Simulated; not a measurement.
# F14Pd2, a composed functional: a self-consistent calculation at fixed positions

Program: an electronic-structure code (development build), plane waves with its own PAW datasets. The cell is a known structure type with other elements put in, at an estimated volume. It was generated, and needn't be a real material.

## Input

Lengths are in Å, energies in eV and positions fractional. Keys for the starting density, mixing and convergence are left out.

```yaml
crystal:
  lattice:
    - [-7.881528, 0.0, 0.0]
    - [0.0, -3.99938, 2.768454]
    - [0.0, 3.99938, 2.768454]
  atoms:
    - { symbol: F, position: [0.93, 0.1645, 0.3373] }
    - { symbol: F, position: [0.07, 0.3373, 0.1645] }
    - { symbol: F, position: [0.57, 0.6645, 0.8373] }
    - { symbol: F, position: [0.43, 0.8373, 0.6645] }
    - { symbol: Pd, position: [0.0, 0.0, 0.0] }
    - { symbol: Pd, position: [0.5, 0.5, 0.5] }
    - { symbol: F, position: [0.1661, 0.9164, 0.1594] }
    - { symbol: F, position: [0.8339, 0.1594, 0.9164] }
    - { symbol: F, position: [0.3339, 0.4164, 0.6594] }
    - { symbol: F, position: [0.6661, 0.6594, 0.4164] }
    - { symbol: F, position: [0.0, 0.296, 0.296] }
    - { symbol: F, position: [0.5, 0.796, 0.796] }
    - { symbol: F, position: [0.8831, 0.9365, 0.2613] }
    - { symbol: F, position: [0.1169, 0.2613, 0.9365] }
    - { symbol: F, position: [0.6169, 0.4365, 0.7613] }
    - { symbol: F, position: [0.3831, 0.7613, 0.4365] }
kpoints:
  mp_grid: { grid: [3, 4, 4], shift: [0.0, 0.0, 0.0] }
magnetization:
  spin_polarized: false
scf:
  occupations: { method: fermi_dirac }
  lower_state_search: "off"
hamiltonian:
  pseudopotentials: { kind: paw }
  xc: { exchange: slater, correlation: lda }
basis:
  ecutwfc: 420
```

## Result

- Free energy: -24589.3519 eV per cell, -1536.8345 eV per atom (its zero depends on the PAW datasets)
- Energy extrapolated to zero smearing: -24589.2264 eV per cell
- Valence electrons: 134
- k-points at the start of the run: 14
- Spin: not polarised

Electrons near each atom are the smooth valence density's integral over a sphere (radii in Å: F 0.96, Pd 1.40). The spheres may overlap, only waves up to 11 Å⁻¹ are summed, and the values aren't ionic charges.

| Atom | Electrons |
|---|---|
| F 1 | 10.69 |
| F 2 | 10.69 |
| F 3 | 10.69 |
| F 4 | 10.69 |
| Pd 5 | 23.99 |
| Pd 6 | 23.99 |
| F 7 | 6.99 |
| F 8 | 6.99 |
| F 9 | 6.99 |
| F 10 | 6.99 |
| F 11 | 11.81 |
| F 12 | 11.81 |
| F 13 | 8.12 |
| F 14 | 8.12 |
| F 15 | 8.12 |
| F 16 | 8.12 |

Long-wave Fourier components of the smooth valence density, as its integral over the cell times exp(-iG·r), in electrons:

| h k l | d, Å | Re | Im |
|---|---|---|---|
| 0 1 -1 | 3.999 | 39.8 | 0.00 |
| 1 0 1 | 3.942 | 40.2 | -35.9 |
| 1 0 -1 | 3.942 | 40.2 | 35.9 |
| 1 1 0 | 3.942 | 40.2 | -35.9 |
| 1 -1 0 | 3.942 | 40.2 | 35.9 |
| 2 0 0 | 3.941 | 43.6 | 0.00 |
| 1 1 -1 | 3.567 | -1.74 | 0.00 |
| 1 -1 1 | 3.567 | 1.74 | 0.00 |
| 2 0 1 | 2.980 | 1.98 | -15.5 |
| 2 0 -1 | 2.980 | -1.98 | -15.5 |
| 2 1 0 | 2.980 | -1.98 | 15.5 |
| 2 -1 0 | 2.980 | 1.98 | 15.5 |
| 2 1 -1 | 2.807 | 36.5 | 0.00 |
| 2 -1 1 | 2.807 | 36.5 | 0.00 |

This state isn't known to be the ground state.
